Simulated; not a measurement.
# In2Te4Ga2, r2SCAN: a self-consistent calculation at fixed positions

Program: an electronic-structure code (development build), plane waves with its own PAW datasets. The cell is a known structure type with other elements put in, at an estimated volume. It was generated, and needn't be a real material.

## Input

Lengths are in Å, energies in eV and positions fractional. Keys for the starting density, mixing and convergence are left out.

```yaml
crystal:
  lattice:
    - [0.0, 6.470362, 0.0]
    - [6.470362, 0.0, 0.0]
    - [3.235181, 3.235181, -6.143139]
  atoms:
    - { symbol: In, position: [0.0, 0.0, 0.0] }
    - { symbol: In, position: [0.75, 0.25, 0.5] }
    - { symbol: Te, position: [0.375, 0.385, 0.75] }
    - { symbol: Te, position: [0.615, 0.125, 0.25] }
    - { symbol: Te, position: [0.875, 0.865, 0.75] }
    - { symbol: Te, position: [0.135, 0.625, 0.25] }
    - { symbol: Ga, position: [0.5, 0.5, 0.0] }
    - { symbol: Ga, position: [0.25, 0.75, 0.5] }
kpoints:
  mp_grid: { grid: [3, 3, 3], shift: [0.0, 0.0, 0.0] }
magnetization:
  spin_polarized: false
scf:
  occupations: { method: fermi_dirac }
  lower_state_search: "off"
hamiltonian:
  pseudopotentials: { kind: paw }
  xc: r2scan
basis:
  ecutwfc: 500
```

## Result

- Free energy: -46783.3573 eV per cell, -5847.9197 eV per atom (its zero depends on the PAW datasets)
- Energy extrapolated to zero smearing: -46783.2688 eV per cell
- Valence electrons: 116
- k-points at the start of the run: 6
- Spin: not polarised

Electrons near each atom are the smooth valence density's integral over a sphere (radii in Å: In 1.40, Te 1.40, Ga 1.40). The spheres may overlap, only waves up to 11 Å⁻¹ are summed, and the values aren't ionic charges.

| Atom | Electrons |
|---|---|
| In 1 | 11.48 |
| In 2 | 11.48 |
| Te 3 | 14.20 |
| Te 4 | 14.20 |
| Te 5 | 14.20 |
| Te 6 | 14.20 |
| Ga 7 | 11.97 |
| Ga 8 | 11.97 |

Long-wave Fourier components of the smooth valence density, as its integral over the cell times exp(-iG·r), in electrons:

| h k l | d, Å | Re | Im |
|---|---|---|---|
| 0 1 0 | 5.725 | -1.85 | 1.85 |
| 0 1 1 | 5.725 | -1.85 | -1.85 |
| 1 0 0 | 5.725 | -1.85 | -1.85 |
| 1 0 1 | 5.725 | -1.85 | 1.85 |
| 1 1 0 | 3.669 | 37.5 | 43.8 |
| 1 -1 1 | 3.669 | 37.5 | 43.8 |
| 1 -1 -1 | 3.669 | 37.5 | -43.8 |
| 1 1 2 | 3.669 | 37.5 | -43.8 |
| 0 1 -1 | 3.461 | -0.40 | -0.40 |
| 1 0 -1 | 3.461 | -0.40 | 0.40 |
| 0 1 2 | 3.461 | -0.40 | 0.40 |
| 1 0 2 | 3.461 | -0.40 | -0.40 |
| 0 2 1 | 3.235 | -4.83 | 0.00 |
| 2 0 1 | 3.235 | -4.83 | 0.00 |

This state isn't known to be the ground state.
